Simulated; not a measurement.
# BeMg, PBE: a self-consistent calculation at fixed positions

Program: an electronic-structure code (development build), plane waves with its own PAW datasets. The cell is a known structure type with other elements put in, then strained and with its atoms displaced. It was generated, and needn't be a real material.

## Input

Lengths are in Å, energies in eV and positions fractional. Keys for the starting density, mixing and convergence are left out.

```yaml
crystal:
  lattice:
    - [2.800119, -0.027238, 0.019333]
    - [-0.027238, 2.83937, -0.007356]
    - [0.019333, -0.007356, 2.813531]
  atoms:
    - { symbol: Be, position: [0.991254, 0.001833, 0.975411] }
    - { symbol: Mg, position: [0.506052, 0.499151, 0.516272] }
kpoints:
  mp_grid: { grid: [6, 6, 6], shift: [0.5, 0.0, 0.0] }
magnetization:
  spin_polarized: false
scf:
  occupations: { method: fermi_dirac }
  lower_state_search: "off"
hamiltonian:
  pseudopotentials: { kind: paw }
  xc: pbe
basis:
  ecutwfc: 420
```

## Result

- Free energy: -2015.2695 eV per cell, -1007.6347 eV per atom (its zero depends on the PAW datasets)
- Energy extrapolated to zero smearing: -2015.2624 eV per cell
- Valence electrons: 12
- k-points at the start of the run: 108
- Spin: not polarised

Electrons near each atom are the smooth valence density's integral over a sphere (radii in Å: Be 1.31, Mg 1.40). The spheres may overlap, only waves up to 11 Å⁻¹ are summed, and the values aren't ionic charges.

| Atom | Electrons |
|---|---|
| Be 1 | 2.08 |
| Mg 2 | 9.55 |

Long-wave Fourier components of the smooth valence density, as its integral over the cell times exp(-iG·r), in electrons:

| h k l | d, Å | Re | Im |
|---|---|---|---|
| 0 1 0 | 2.839 | -6.41 | -0.04 |
| 0 0 1 | 2.813 | -6.37 | 0.81 |
| 1 0 0 | 2.800 | -6.40 | 0.30 |
| 1 -1 0 | 2.013 | 5.77 | -0.25 |
| 0 1 -1 | 2.003 | 5.73 | 0.60 |
| 1 0 1 | 1.998 | 5.69 | -0.79 |
| 0 1 1 | 1.993 | 5.71 | -0.54 |
| 1 1 0 | 1.974 | 5.69 | -0.18 |
| 1 0 -1 | 1.971 | 5.68 | 0.36 |
| 1 -1 1 | 1.647 | -5.03 | 0.71 |
| 1 -1 -1 | 1.627 | -5.02 | -0.28 |
| 1 1 1 | 1.621 | -4.97 | 0.65 |
| 1 1 -1 | 1.611 | -4.98 | -0.33 |
| 0 2 0 | 1.419 | 4.28 | 0.05 |

This state isn't known to be the ground state.
